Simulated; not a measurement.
# Sr2NI, PBE: a self-consistent calculation at fixed positions

Program: an electronic-structure code (development build), plane waves with its own PAW datasets. The cell is a known structure type with other elements put in, then strained and with its atoms displaced. It was generated, and needn't be a real material.

## Input

Lengths are in Å, energies in eV and positions fractional. Keys for the starting density, mixing and convergence are left out.

```yaml
crystal:
  lattice:
    - [4.100358, 0.020173, -0.002783]
    - [-2.032709, 3.541998, -0.02182]
    - [-0.016798, -2.417667, 7.566588]
  atoms:
    - { symbol: Sr, position: [0.244852, 0.510174, 0.658998] }
    - { symbol: Sr, position: [0.77601, 0.527324, 0.326408] }
    - { symbol: "N", position: [0.508487, 0.990425, 0.536648] }
    - { symbol: I, position: [0.007252, 0.036681, 0.013396] }
kpoints:
  mp_grid: { grid: [5, 5, 3], shift: [0.5, 0.5, 0.0] }
magnetization:
  spin_polarized: false
scf:
  occupations: { method: fermi_dirac }
  lower_state_search: "off"
hamiltonian:
  pseudopotentials: { kind: paw }
  xc: pbe
basis:
  ecutwfc: 420
```

## Result

- Free energy: -14989.0454 eV per cell, -3747.2614 eV per atom (its zero depends on the PAW datasets)
- Energy extrapolated to zero smearing: -14989.0454 eV per cell
- Valence electrons: 42
- k-points at the start of the run: 38
- Spin: not polarised

Electrons near each atom are the smooth valence density's integral over a sphere (radii in Å: Sr 1.40, N 1.02, I 1.40). The spheres may overlap, only waves up to 11 Å⁻¹ are summed, and the values aren't ionic charges.

| Atom | Electrons |
|---|---|
| Sr 1 | 8.24 |
| Sr 2 | 8.06 |
| N 3 | 4.67 |
| I 4 | 15.18 |

Long-wave Fourier components of the smooth valence density, as its integral over the cell times exp(-iG·r), in electrons:

| h k l | d, Å | Re | Im |
|---|---|---|---|
| 0 0 1 | 7.551 | 2.05 | -0.52 |
| 0 0 2 | 3.775 | 9.91 | -4.51 |
| 1 0 0 | 3.519 | 8.48 | -0.42 |
| 0 1 -1 | 3.516 | 12.4 | -3.64 |
| 1 -1 0 | 3.491 | 6.71 | 2.60 |
| 1 0 -1 | 3.409 | 5.45 | 2.22 |
| 1 -1 1 | 3.381 | 5.92 | -1.09 |
| 0 1 0 | 3.376 | 4.27 | -1.11 |
| 0 1 -2 | 3.027 | 18.4 | 0.14 |
| 1 0 1 | 3.007 | 21.1 | -2.43 |
| 1 -1 -1 | 2.992 | 21.5 | 3.11 |
| 1 0 -2 | 2.813 | 13.4 | -1.16 |
| 1 -1 2 | 2.795 | 14.3 | 2.94 |
| 0 1 1 | 2.777 | 10.4 | -2.75 |

This state isn't known to be the ground state.
